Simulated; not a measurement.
# Ag4Se6Ge2Ti, r2SCAN: a self-consistent calculation at fixed positions

Program: an electronic-structure code (development build), plane waves with its own PAW datasets. The cell is a crystal's, with a point defect. It was generated, and needn't be a real material.

## Input

Lengths are in Å, energies in eV and positions fractional. Keys for the starting density, mixing and convergence are left out.

```yaml
crystal:
  lattice:
    - [6.218255, 3.666732, -0.032836]
    - [6.320029, -3.83625, 0.096975]
    - [-0.034509, 0.116333, -6.682157]
  atoms:
    - { symbol: Ag, position: [0.956909, 0.297179, 0.044034] }
    - { symbol: Ag, position: [0.018763, 0.668143, 0.507602] }
    - { symbol: Ag, position: [0.707696, 0.01888, 0.997637] }
    - { symbol: Ag, position: [0.292381, 0.016119, 0.522349] }
    - { symbol: Se, position: [0.334557, 0.69492, 0.715367] }
    - { symbol: Se, position: [0.688524, 0.299961, 0.216421] }
    - { symbol: Se, position: [0.937381, 0.307478, 0.555621] }
    - { symbol: Se, position: [0.067045, 0.678841, 0.091385] }
    - { symbol: Se, position: [0.653546, 0.048298, 0.611047] }
    - { symbol: Se, position: [0.338779, 0.951034, 0.089131] }
    - { symbol: Ge, position: [0.401368, 0.58102, 0.072131] }
    - { symbol: Ge, position: [0.585496, 0.410059, 0.522658] }
    - { symbol: Ti, position: [0.65801, 0.676299, 0.814536] }
kpoints:
  mp_grid: { grid: [3, 3, 3], shift: [0.5, 0.0, 0.0] }
magnetization:
  spin_polarized: false
scf:
  occupations: { method: fermi_dirac }
  lower_state_search: "off"
hamiltonian:
  pseudopotentials: { kind: paw }
  xc: r2scan
total_charge: -2
basis:
  ecutwfc: 500
```

## Result

- Free energy: -74371.6409 eV per cell, -5720.8955 eV per atom (its zero depends on the PAW datasets)
- Energy extrapolated to zero smearing: -74371.5072 eV per cell
- Valence electrons: 214
- k-points at the start of the run: 14
- Spin: not polarised

Electrons near each atom are the smooth valence density's integral over a sphere (radii in Å: Ag 1.40, Se 1.40, Ge 1.40, Ti 1.40). The spheres may overlap, only waves up to 11 Å⁻¹ are summed, and the values aren't ionic charges.

| Atom | Electrons |
|---|---|
| Ag 1 | 18.20 |
| Ag 2 | 17.95 |
| Ag 3 | 18.17 |
| Ag 4 | 18.10 |
| Se 5 | 15.42 |
| Se 6 | 15.73 |
| Se 7 | 15.24 |
| Se 8 | 15.26 |
| Se 9 | 15.09 |
| Se 10 | 15.10 |
| Ge 11 | 13.38 |
| Ge 12 | 13.49 |
| Ti 13 | 10.80 |

Long-wave Fourier components of the smooth valence density, as its integral over the cell times exp(-iG·r), in electrons:

| h k l | d, Å | Re | Im |
|---|---|---|---|
| 0 0 1 | 6.679 | 2.18 | 3.43 |
| 0 1 0 | 6.512 | 1.35 | 2.97 |
| 1 0 0 | 6.360 | -4.36 | 10.6 |
| 1 1 0 | 6.267 | 24.9 | -9.47 |
| 0 1 -1 | 4.746 | 21.3 | 4.13 |
| 1 0 1 | 4.663 | -5.28 | -6.41 |
| 1 1 -1 | 4.592 | 0.67 | 11.1 |
| 0 1 1 | 4.583 | -14.8 | 14.2 |
| 1 0 -1 | 4.551 | -0.49 | 16.1 |
| 1 1 1 | 4.548 | 10.4 | -7.55 |
| 1 -1 0 | 3.749 | -60.7 | 2.86 |
| 1 2 0 | 3.692 | -66.3 | -8.96 |
| 2 1 0 | 3.609 | -53.2 | 2.31 |
| 0 0 2 | 3.340 | 61.9 | -66.7 |

This state isn't known to be the ground state.
